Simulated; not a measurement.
# Al2H2Br2, a composed functional: a self-consistent calculation at fixed positions

Program: an electronic-structure code (development build), plane waves with its own PAW datasets. The cell is a known structure type with other elements put in, at an estimated volume. It was generated, and needn't be a real material.

## Input

Lengths are in Å, energies in eV and positions fractional. Keys for the starting density, mixing and convergence are left out.

```yaml
crystal:
  lattice:
    - [3.659626, 0.0, 0.0]
    - [0.0, 3.659626, 0.0]
    - [0.0, 0.0, 7.504226]
  atoms:
    - { symbol: Al, position: [0.0, 0.5, 0.14] }
    - { symbol: Al, position: [0.5, 0.0, 0.86] }
    - { symbol: H, position: [0.0, 0.0, 0.0] }
    - { symbol: H, position: [0.5, 0.5, 0.0] }
    - { symbol: Br, position: [0.0, 0.5, 0.67] }
    - { symbol: Br, position: [0.5, 0.0, 0.33] }
kpoints:
  mp_grid: { grid: [5, 5, 3], shift: [0.5, 0.5, 0.5] }
magnetization:
  spin_polarized: false
scf:
  occupations: { method: cold, width: 0.2647 }
  lower_state_search: "off"
hamiltonian:
  pseudopotentials: { kind: paw }
  xc: { exchange: { b88: 0.89, rpw86: 0.11 }, correlation: lyp }
basis:
  ecutwfc: 420
```

## Result

- Free energy: -6710.0604 eV per cell, -1118.3434 eV per atom (its zero depends on the PAW datasets)
- Energy extrapolated to zero smearing: -6710.0531 eV per cell
- Valence electrons: 22
- k-points at the start of the run: 12
- Spin: not polarised

Electrons near each atom are the smooth valence density's integral over a sphere (radii in Å: Al 1.40, H 0.66, Br 1.40). The spheres may overlap, only waves up to 11 Å⁻¹ are summed, and the values aren't ionic charges.

| Atom | Electrons |
|---|---|
| Al 1 | 1.72 |
| Al 2 | 1.72 |
| H 3 | 0.66 |
| H 4 | 0.66 |
| Br 5 | 6.08 |
| Br 6 | 6.08 |

Long-wave Fourier components of the smooth valence density, as its integral over the cell times exp(-iG·r), in electrons:

| h k l | d, Å | Re | Im |
|---|---|---|---|
| 0 0 1 | 7.504 | -1.14 | 0.00 |
| 0 0 2 | 3.752 | -2.92 | 0.00 |
| 0 1 1 | 3.289 | 0.00 | -4.99 |
| 0 1 -1 | 3.289 | 0.00 | 4.99 |
| 1 0 1 | 3.289 | 0.00 | 4.99 |
| 1 0 -1 | 3.289 | 0.00 | -4.99 |
| 0 1 2 | 2.620 | 0.00 | 4.00 |
| 0 1 -2 | 2.620 | 0.00 | -4.00 |
| 1 0 2 | 2.620 | 0.00 | -4.00 |
| 1 0 -2 | 2.620 | 0.00 | 4.00 |
| 1 1 0 | 2.588 | -3.17 | 0.00 |
| 1 -1 0 | 2.588 | -3.17 | 0.00 |
| 0 0 3 | 2.501 | 4.73 | 0.00 |
| 1 1 1 | 2.446 | 2.78 | 0.00 |

This state isn't known to be the ground state.
